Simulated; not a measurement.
# YCl2, r2SCAN50: a self-consistent calculation at fixed positions

Program: an electronic-structure code (development build), plane waves with its own PAW datasets. The system is an isolated atom, molecule or cluster in a periodic box.

## Input

Lengths are in Å, energies in eV and positions fractional. Keys for the starting density, mixing and convergence are left out.

```yaml
crystal:
  lattice:
    - [13.94725, 0.0, 0.0]
    - [0.0, 11.722187, 0.0]
    - [0.0, 0.0, 11.797735]
  atoms:
    - { symbol: "Y", position: [0.504690259, 0.564316305, 0.410996531] }
    - { symbol: Cl, position: [0.347654768, 0.413645327, 0.487092972] }
    - { symbol: Cl, position: [0.652345232, 0.586354673, 0.589003469] }
kpoints:
  mp_grid: { grid: [1, 1, 1], shift: [0, 0, 0] }
magnetization:
  spin_polarized: true
scf:
  occupations: { method: gaussian, width: 0.0357 }
hamiltonian:
  pseudopotentials: { kind: paw }
  xc: r2scan50
basis:
  ecutwfc: 500
```

## Result

- Free energy: -6027.2949 eV per cell, -2009.0983 eV per atom (its zero depends on the PAW datasets)
- Valence electrons: 25
- k-points at the start of the run: 1
- Spin: collinear
- Total spin moment of the cell: about 1.0 μB

Electrons near each atom are the smooth valence density's integral over a sphere (radii in Å: Y 1.40, Cl 1.28). The spheres may overlap, only waves up to 11 Å⁻¹ are summed, and the values aren't ionic charges. The spin moments are the program's own, from other spheres that don't overlap.

| Atom | Electrons | Spin moment, μB |
|---|---|---|
| Y 1 | 8.49 | 0.38 |
| Cl 2 | 6.15 | 0.00 |
| Cl 3 | 6.15 | 0.00 |

Long-wave Fourier components of the smooth valence density, as its integral over the cell times exp(-iG·r), in electrons:

| h k l | d, Å | Re | Im |
|---|---|---|---|
| 1 0 0 | 13.947 | -18.0 | 0.28 |
| 0 0 1 | 11.798 | -21.3 | -1.77 |
| 0 1 0 | 11.722 | -20.9 | 3.67 |
| 1 0 1 | 9.007 | 11.8 | 3.57 |
| 1 0 -1 | 9.007 | 18.4 | -2.38 |
| 1 1 0 | 8.974 | 9.31 | -3.76 |
| 1 -1 0 | 8.974 | 21.0 | 3.28 |
| 0 1 1 | 8.315 | 17.4 | -0.76 |
| 0 1 -1 | 8.315 | 18.1 | -4.28 |
| 1 1 1 | 7.142 | -5.50 | -1.77 |
| 1 1 -1 | 7.142 | -9.75 | 6.04 |
| 1 -1 1 | 7.142 | -14.7 | -4.65 |
| 1 -1 -1 | 7.142 | -21.1 | -1.53 |
| 2 0 0 | 6.974 | 4.25 | -0.50 |

This state isn't known to be the ground state.
